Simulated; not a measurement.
# Pd2Cl2FeKF3, a composed functional +U: a self-consistent calculation at fixed positions

Program: an electronic-structure code (development build), plane waves with its own PAW datasets. The cell is a stack of two films. It was generated, and needn't be a real material.

## Input

Lengths are in Å, energies in eV and positions fractional. Keys for the starting density, mixing and convergence are left out.

```yaml
crystal:
  lattice:
    - [4.785601, 0.073224, -0.034092]
    - [0.061124, 3.885167, -0.02871]
    - [-0.060408, -0.060942, 8.32618]
  atoms:
    - { symbol: Pd, position: [0.374281, 0.408093, 0.12153], spin: 1.0 }
    - { symbol: Pd, position: [0.874704, 0.905707, 0.363625], spin: 1.0 }
    - { symbol: Cl, position: [0.867544, 0.388053, 0.122453] }
    - { symbol: Cl, position: [0.365694, 0.900105, 0.363992] }
    - { symbol: Fe, position: [0.081278, 0.617543, 0.864768], spin: 4.0 }
    - { symbol: K, position: [0.578463, 0.115144, 0.629682] }
    - { symbol: F, position: [0.071901, 0.119836, 0.855453] }
    - { symbol: F, position: [0.066498, 0.5992, 0.637472] }
    - { symbol: F, position: [0.587779, 0.625352, 0.856854] }
kpoints:
  mp_grid: { grid: [4, 5, 2], shift: [0.0, 0.5, 0.0] }
magnetization:
  spin_polarized: true
scf:
  occupations: { method: fermi_dirac }
hamiltonian:
  pseudopotentials: { kind: paw }
  xc:
    exchange: { pbe: { weight: 1.0, kappa: 1.057, mu: 0.1057 } }
    correlation: pbe
  hubbard:
    projectors: all-electron-ortho-atomic
    sites: [{ species: Fe, l: d, u_eff: 2.38 }]
basis:
  ecutwfc: 420
```

## Result

- Free energy: -24214.3311 eV per cell, -2690.4812 eV per atom (its zero depends on the PAW datasets)
- Energy extrapolated to zero smearing: -24214.2378 eV per cell
- Valence electrons: 96
- k-points at the start of the run: 22
- Spin: collinear
- Total spin moment of the cell: about 4.6 μB

Electrons near each atom are the smooth valence density's integral over a sphere (radii in Å: Pd 1.40, Cl 1.28, Fe 1.40, K 1.40, F 0.96). The spheres may overlap, only waves up to 11 Å⁻¹ are summed, and the values aren't ionic charges. The spin moments are the program's own, from other spheres that don't overlap.

| Atom | Electrons | Spin moment, μB |
|---|---|---|
| Pd 1 | 17.12 | 0.22 |
| Pd 2 | 17.13 | 0.04 |
| Cl 3 | 6.27 | 0.06 |
| Cl 4 | 6.30 | 0.02 |
| Fe 5 | 15.50 | 3.47 |
| K 6 | 7.95 | 0.00 |
| F 7 | 6.74 | 0.10 |
| F 8 | 6.68 | 0.10 |
| F 9 | 6.63 | 0.05 |

Eigenvalues of the Hubbard occupation matrices (spin up; spin down):

- Fe 5 3d: 0.99 0.99 1.00 1.00 1.00; 0.05 0.09 0.09 0.18 0.70

Long-wave Fourier components of the smooth valence density, as its integral over the cell times exp(-iG·r), in electrons:

| h k l | d, Å | Re | Im |
|---|---|---|---|
| 0 0 1 | 8.325 | 9.87 | -0.60 |
| 1 0 0 | 4.784 | 11.9 | -5.45 |
| 1 0 -1 | 4.173 | -5.99 | -21.5 |
| 0 0 2 | 4.162 | -7.79 | 12.2 |
| 1 0 1 | 4.123 | 2.78 | -4.67 |
| 0 1 0 | 3.884 | -9.43 | 8.10 |
| 0 1 -1 | 3.539 | -19.7 | 0.58 |
| 0 1 1 | 3.500 | -30.6 | -15.5 |
| 1 0 -2 | 3.162 | 3.22 | -22.0 |
| 1 0 2 | 3.119 | -9.46 | 21.2 |
| 1 1 0 | 3.062 | -0.82 | 25.9 |
| 1 -1 0 | 2.970 | 5.32 | 1.75 |
| 1 1 -1 | 2.893 | -1.76 | 1.21 |
| 0 1 -2 | 2.860 | 22.9 | -19.1 |

This state isn't known to be the ground state.
